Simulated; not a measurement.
# F6KErCs2, PBE: a self-consistent calculation at fixed positions

Program: an electronic-structure code (development build), plane waves with its own PAW datasets. The cell is a known structure type with other elements put in, at an estimated volume. It was generated, and needn't be a real material.

## Input

Lengths are in Å, energies in eV and positions fractional. Keys for the starting density, mixing and convergence are left out.

```yaml
crystal:
  lattice:
    - [0.0, 4.7638619, 4.7638619]
    - [4.7638619, 0.0, 4.7638619]
    - [4.7638619, 4.7638619, 0.0]
  atoms:
    - { symbol: F, position: [0.775, 0.225, 0.225] }
    - { symbol: F, position: [0.225, 0.775, 0.225] }
    - { symbol: F, position: [0.225, 0.775, 0.775] }
    - { symbol: F, position: [0.775, 0.225, 0.775] }
    - { symbol: F, position: [0.225, 0.225, 0.775] }
    - { symbol: F, position: [0.775, 0.775, 0.225] }
    - { symbol: K, position: [0.5, 0.5, 0.5] }
    - { symbol: Er, position: [0.0, 0.0, 0.0] }
    - { symbol: Cs, position: [0.25, 0.25, 0.25] }
    - { symbol: Cs, position: [0.75, 0.75, 0.75] }
kpoints:
  mp_grid: { grid: [3, 3, 3], shift: [0.0, 0.0, 0.0] }
magnetization:
  spin_polarized: true
scf:
  occupations: { method: fermi_dirac, width: 0.0233 }
hamiltonian:
  pseudopotentials: { kind: paw }
  xc: pbe
basis:
  ecutwfc: 420
```

## Result

- Free energy: -29832.5747 eV per cell, -2983.2575 eV per atom (its zero depends on the PAW datasets)
- Energy extrapolated to zero smearing: -29832.5747 eV per cell
- Valence electrons: 91
- k-points at the start of the run: 14 (the crystal's symmetry wasn't imposed)
- Spin: collinear
- Total spin moment of the cell: about 3.0 μB

Electrons near each atom are the smooth valence density's integral over a sphere (radii in Å: F 0.96, K 1.40, Er 1.40, Cs 1.40). The spheres may overlap, only waves up to 11 Å⁻¹ are summed, and the values aren't ionic charges. The spin moments are the program's own, from other spheres that don't overlap.

| Atom | Electrons | Spin moment, μB |
|---|---|---|
| F 1 | 6.71 | 0.01 |
| F 2 | 6.71 | 0.01 |
| F 3 | 6.71 | 0.01 |
| F 4 | 6.71 | 0.01 |
| F 5 | 6.71 | 0.01 |
| F 6 | 6.71 | 0.01 |
| K 7 | 7.87 | 0.00 |
| Er 8 | 20.18 | 2.90 |
| Cs 9 | 6.68 | 0.00 |
| Cs 10 | 6.68 | 0.00 |

Long-wave Fourier components of the smooth valence density, as its integral over the cell times exp(-iG·r), in electrons:

| h k l | d, Å | Re | Im |
|---|---|---|---|
| 0 0 1 | 5.501 | 17.7 | 0.00 |
| 0 1 0 | 5.501 | 17.7 | 0.00 |
| 1 0 0 | 5.501 | 17.7 | 0.00 |
| 1 1 1 | 5.501 | 17.7 | 0.00 |
| 0 1 1 | 4.764 | 27.3 | 0.00 |
| 1 0 1 | 4.764 | 27.3 | 0.00 |
| 1 1 0 | 4.764 | 27.3 | 0.00 |
| 0 1 -1 | 3.369 | 17.8 | 0.00 |
| 1 0 -1 | 3.369 | 17.8 | 0.00 |
| 1 1 2 | 3.369 | 17.8 | 0.00 |
| 1 2 1 | 3.369 | 17.8 | 0.00 |
| 1 -1 0 | 3.369 | 17.8 | 0.00 |
| 2 1 1 | 3.369 | 17.8 | 0.00 |
| 0 1 2 | 2.873 | 7.62 | 0.00 |

This state isn't known to be the ground state. An open f shell has many self-consistent states, and a run often ends in a higher one.
